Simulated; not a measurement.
# FeZr, r2SCAN: a self-consistent calculation at fixed positions

Program: an electronic-structure code (development build), plane waves with its own PAW datasets. The cell is a known structure type with other elements put in, then strained and with its atoms displaced. It was generated, and needn't be a real material.

## Input

Lengths are in Å, energies in eV and positions fractional. Keys for the starting density, mixing and convergence are left out.

```yaml
crystal:
  lattice:
    - [3.142455, -0.002335, -0.00736]
    - [-0.002335, 3.15615, -0.005017]
    - [-0.00736, -0.005017, 3.149625]
  atoms:
    - { symbol: Fe, position: [0.989783, 0.006893, 0.998036] }
    - { symbol: Zr, position: [0.504859, 0.507465, 0.507944] }
kpoints:
  mp_grid: { grid: [6, 6, 6], shift: [0.0, 0.0, 0.0] }
magnetization:
  spin_polarized: false
scf:
  occupations: { method: fermi_dirac }
  lower_state_search: "off"
hamiltonian:
  pseudopotentials: { kind: paw }
  xc: r2scan
basis:
  ecutwfc: 500
```

## Result

- Free energy: -8680.8682 eV per cell, -4340.4341 eV per atom (its zero depends on the PAW datasets)
- Energy extrapolated to zero smearing: -8680.8452 eV per cell
- Valence electrons: 28
- k-points at the start of the run: 112
- Spin: not polarised

Electrons near each atom are the smooth valence density's integral over a sphere (radii in Å: Fe 1.40, Zr 1.40). The spheres may overlap, only waves up to 11 Å⁻¹ are summed, and the values aren't ionic charges.

| Atom | Electrons |
|---|---|
| Fe 1 | 15.93 |
| Zr 2 | 10.21 |

Long-wave Fourier components of the smooth valence density, as its integral over the cell times exp(-iG·r), in electrons:

| h k l | d, Å | Re | Im |
|---|---|---|---|
| 0 1 0 | 3.156 | 5.56 | -0.22 |
| 0 0 1 | 3.150 | 5.57 | 0.47 |
| 1 0 0 | 3.142 | 5.54 | 0.96 |
| 0 1 -1 | 2.233 | 13.1 | -0.51 |
| 1 0 -1 | 2.230 | 13.1 | 0.56 |
| 1 -1 0 | 2.228 | 13.0 | 1.06 |
| 0 1 1 | 2.226 | 13.0 | -0.65 |
| 1 1 0 | 2.225 | 13.0 | -0.10 |
| 1 0 1 | 2.219 | 13.0 | 0.40 |
| 1 1 -1 | 1.822 | 4.95 | 0.14 |
| 1 -1 -1 | 1.820 | 4.92 | 0.54 |
| 1 -1 1 | 1.818 | 4.89 | 0.98 |
| 1 1 1 | 1.813 | 4.95 | 0.57 |
| 0 2 0 | 1.578 | 7.99 | -0.71 |

This state isn't known to be the ground state.
